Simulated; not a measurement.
# O6Ga2In2, a composed functional: a self-consistent calculation at fixed positions

Program: an electronic-structure code (development build), plane waves with its own PAW datasets. The cell is strained, with displaced atoms. It was generated, and needn't be a real material.

## Input

Lengths are in Å, energies in eV and positions fractional. Keys for the starting density, mixing and convergence are left out.

```yaml
crystal:
  lattice:
    - [1.681941, 2.906282, -0.041054]
    - [-1.653094, 2.889627, -0.013966]
    - [-0.098525, -0.115536, 12.0251]
  atoms:
    - { symbol: O, position: [0.298429, 0.363962, 0.077506] }
    - { symbol: O, position: [0.662386, 0.654616, 0.585113] }
    - { symbol: O, position: [0.325444, 0.316678, 0.412144] }
    - { symbol: O, position: [0.669032, 0.69138, 0.921473] }
    - { symbol: O, position: [0.997917, 0.026892, 0.259371] }
    - { symbol: O, position: [0.020381, 0.000956, 0.743917] }
    - { symbol: Ga, position: [0.339293, 0.340665, 0.257476] }
    - { symbol: Ga, position: [0.651389, 0.689682, 0.76038] }
    - { symbol: In, position: [0.975883, 0.996554, 0.007708] }
    - { symbol: In, position: [0.050958, 0.033278, 0.491301] }
kpoints:
  mp_grid: { grid: [6, 6, 2], shift: [0.0, 0.5, 0.0] }
magnetization:
  spin_polarized: false
scf:
  occupations: { method: fermi_dirac, width: 0.0504 }
  lower_state_search: "off"
hamiltonian:
  pseudopotentials: { kind: paw }
  xc:
    exchange: { pbe: { weight: 1.0, kappa: 0.573, mu: 0.1223 } }
    correlation: { pbe: { weight: 1.0, beta: 0.0385 } }
basis:
  ecutwfc: 420
```

## Result

- Free energy: -21906.5800 eV per cell, -2190.6580 eV per atom (its zero depends on the PAW datasets)
- Energy extrapolated to zero smearing: -21906.5800 eV per cell
- Valence electrons: 88
- k-points at the start of the run: 36
- Spin: not polarised

Electrons near each atom are the smooth valence density's integral over a sphere (radii in Å: O 0.95, Ga 1.40, In 1.40). The spheres may overlap, only waves up to 11 Å⁻¹ are summed, and the values aren't ionic charges.

| Atom | Electrons |
|---|---|
| O 1 | 5.73 |
| O 2 | 5.66 |
| O 3 | 5.81 |
| O 4 | 5.73 |
| O 5 | 5.73 |
| O 6 | 5.71 |
| Ga 7 | 12.93 |
| Ga 8 | 12.80 |
| In 9 | 11.88 |
| In 10 | 11.87 |

Long-wave Fourier components of the smooth valence density, as the integral over the cell of the density times exp(-iG·r), in electrons:

| h k l | d, Å | Re | Im |
|---|---|---|---|
| 0 0 1 | 12.022 | -0.05 | -1.29 |
| 0 0 2 | 6.011 | -0.64 | 3.02 |
| 0 0 3 | 4.007 | 2.62 | -2.71 |
| 0 0 4 | 3.006 | 32.4 | -4.39 |
| 1 0 0 | 2.902 | 5.42 | -2.53 |
| 1 1 0 | 2.897 | 4.06 | -3.32 |
| 0 1 0 | 2.878 | 6.41 | -0.98 |
| 1 0 -1 | 2.837 | 22.0 | 5.61 |
| 1 1 -1 | 2.829 | -22.4 | 6.23 |
| 1 0 1 | 2.806 | -21.1 | 2.25 |
| 1 1 1 | 2.805 | 21.7 | 3.43 |
| 0 1 1 | 2.802 | -24.0 | 4.57 |
| 0 1 -1 | 2.796 | 22.9 | 2.39 |
| 1 0 -2 | 2.638 | 10.1 | 0.79 |

This state isn't known to be the ground state.
